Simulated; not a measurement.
# HgF2, r2SCAN: a self-consistent calculation at fixed positions

Program: an electronic-structure code (development build), plane waves with its own PAW datasets. The cell is a known structure type with other elements put in, then strained and with its atoms displaced. It was generated, and needn't be a real material.

## Input

Lengths are in Å, energies in eV and positions fractional. Keys for the starting density, mixing and convergence are left out.

```yaml
crystal:
  lattice:
    - [5.180778, -0.067183, -0.119731]
    - [-1.030552, 3.140534, 0.057274]
    - [-0.041147, -1.698489, 2.724815]
  atoms:
    - { symbol: Hg, position: [0.008379, 0.006188, 0.00669] }
    - { symbol: F, position: [0.760552, 0.521135, 0.260572] }
    - { symbol: F, position: [0.277614, 0.507726, 0.730974] }
kpoints:
  mp_grid: { grid: [4, 7, 7], shift: [0.5, 0.0, 0.0] }
magnetization:
  spin_polarized: false
scf:
  occupations: { method: fermi_dirac }
  lower_state_search: "off"
hamiltonian:
  pseudopotentials: { kind: paw }
  xc: r2scan
basis:
  ecutwfc: 500
```

## Result

- Free energy: -15445.6384 eV per cell, -5148.5461 eV per atom (its zero depends on the PAW datasets)
- Energy extrapolated to zero smearing: -15445.6384 eV per cell
- Valence electrons: 34
- k-points at the start of the run: 98
- Spin: not polarised

Electrons near each atom are the smooth valence density's integral over a sphere (radii in Å: Hg 1.40, F 0.96). The spheres may overlap, only waves up to 11 Å⁻¹ are summed, and the values aren't ionic charges.

| Atom | Electrons |
|---|---|
| Hg 1 | 18.53 |
| F 2 | 6.71 |
| F 3 | 6.68 |

Long-wave Fourier components of the smooth valence density, as its integral over the cell times exp(-iG·r), in electrons:

| h k l | d, Å | Re | Im |
|---|---|---|---|
| 1 0 0 | 4.782 | 15.4 | -0.79 |
| 1 -1 0 | 2.843 | 13.0 | -0.19 |
| 0 1 -1 | 2.761 | 12.2 | -0.03 |
| 0 0 1 | 2.741 | 10.6 | -0.51 |
| 0 1 0 | 2.670 | 1.11 | 0.48 |
| 1 0 -1 | 2.643 | 1.24 | 1.34 |
| 1 -1 1 | 2.597 | 0.94 | -0.58 |
| 2 0 0 | 2.391 | 0.97 | 1.16 |
| 2 -1 0 | 2.267 | 18.2 | -1.94 |
| 1 1 -1 | 2.228 | 17.8 | -2.52 |
| 1 0 1 | 2.180 | 17.7 | -1.66 |
| 2 0 -1 | 2.038 | 9.64 | -0.94 |
| 1 1 0 | 2.023 | 8.10 | -0.75 |
| 2 -1 1 | 1.989 | 8.21 | -0.90 |

This state isn't known to be the ground state.
